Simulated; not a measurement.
# In4Eu2, PBE: a self-consistent calculation at fixed positions

Program: an electronic-structure code (development build), plane waves with its own PAW datasets. The cell is a slab in vacuum. It was generated, and needn't be a real material.

## Input

Lengths are in Å, energies in eV and positions fractional. Keys for the starting density, mixing and convergence are left out.

```yaml
crystal:
  lattice:
    - [4.921048, 0.0, 0.0]
    - [-2.491252, 4.315392, 0.0]
    - [0.0, 0.0, 23.20241189]
  symmetry: { detect: false, time_reversal: true }
  atoms:
    - { symbol: In, position: [0.318591, 0.664778, 0.36634123] }
    - { symbol: In, position: [0.666471, 0.319345, 0.52910377] }
    - { symbol: In, position: [0.29769, 0.637455, 0.56365999] }
    - { symbol: In, position: [0.648954, 0.33083, 0.39781495] }
    - { symbol: Eu, position: [0.004186, 0.98662, 0.63365878], spin: 7.0 }
    - { symbol: Eu, position: [0.985668, 0.96708, 0.46807552], spin: 7.0 }
kpoints:
  mp_grid: { grid: [4, 4, 1], shift: [0.0, 0.0, 0.0] }
magnetization:
  spin_polarized: true
scf:
  occupations: { method: fermi_dirac }
  lower_state_search: "off"
hamiltonian:
  pseudopotentials: { kind: paw }
  xc: pbe
efield:
  axis: 3
  dipole_correction: true
  amplitude: 0.124
basis:
  ecutwfc: 420
```

## Result

- Free energy: -39925.0577 eV per cell, -6654.1763 eV per atom (its zero depends on the PAW datasets)
- Energy extrapolated to zero smearing: -39924.9673 eV per cell
- Valence electrons: 86
- k-points at the start of the run: 10
- Spin: collinear
- Total spin moment of the cell: about 14.2 μB

Electrons near each atom are the smooth valence density's integral over a sphere (radii in Å: In 1.40, Eu 1.40). The spheres may overlap, only waves up to 11 Å⁻¹ are summed, and the values aren't ionic charges. The spin moments are the program's own, from other spheres that don't overlap.

| Atom | Electrons | Spin moment, μB |
|---|---|---|
| In 1 | 11.38 | 0.00 |
| In 2 | 11.56 | 0.00 |
| In 3 | 11.54 | 0.00 |
| In 4 | 11.52 | -0.01 |
| Eu 5 | 14.77 | 6.91 |
| Eu 6 | 14.82 | 6.76 |

Long-wave Fourier components of the smooth valence density, as its integral over the cell times exp(-iG·r), in electrons:

| h k l | d, Å | Re | Im |
|---|---|---|---|
| 0 0 1 | 23.202 | -71.1 | -0.83 |
| 0 0 2 | 11.601 | 35.7 | 1.16 |
| 0 0 3 | 7.734 | -0.90 | -0.40 |
| 0 0 4 | 5.801 | -16.2 | -1.66 |
| 0 0 5 | 4.641 | 12.7 | 4.46 |
| 0 1 0 | 4.315 | 4.36 | 2.05 |
| 1 -1 0 | 4.288 | 4.29 | -3.40 |
| 1 0 0 | 4.262 | 7.13 | -1.09 |
| 0 1 1 | 4.243 | -3.71 | 9.74 |
| 0 1 -1 | 4.243 | -2.64 | -10.0 |
| 1 -1 1 | 4.217 | -3.62 | 14.3 |
| 1 -1 -1 | 4.217 | -2.59 | -5.66 |
| 1 0 1 | 4.192 | -4.75 | 10.0 |
| 1 0 -1 | 4.192 | -6.37 | -11.9 |

This state isn't known to be the ground state.
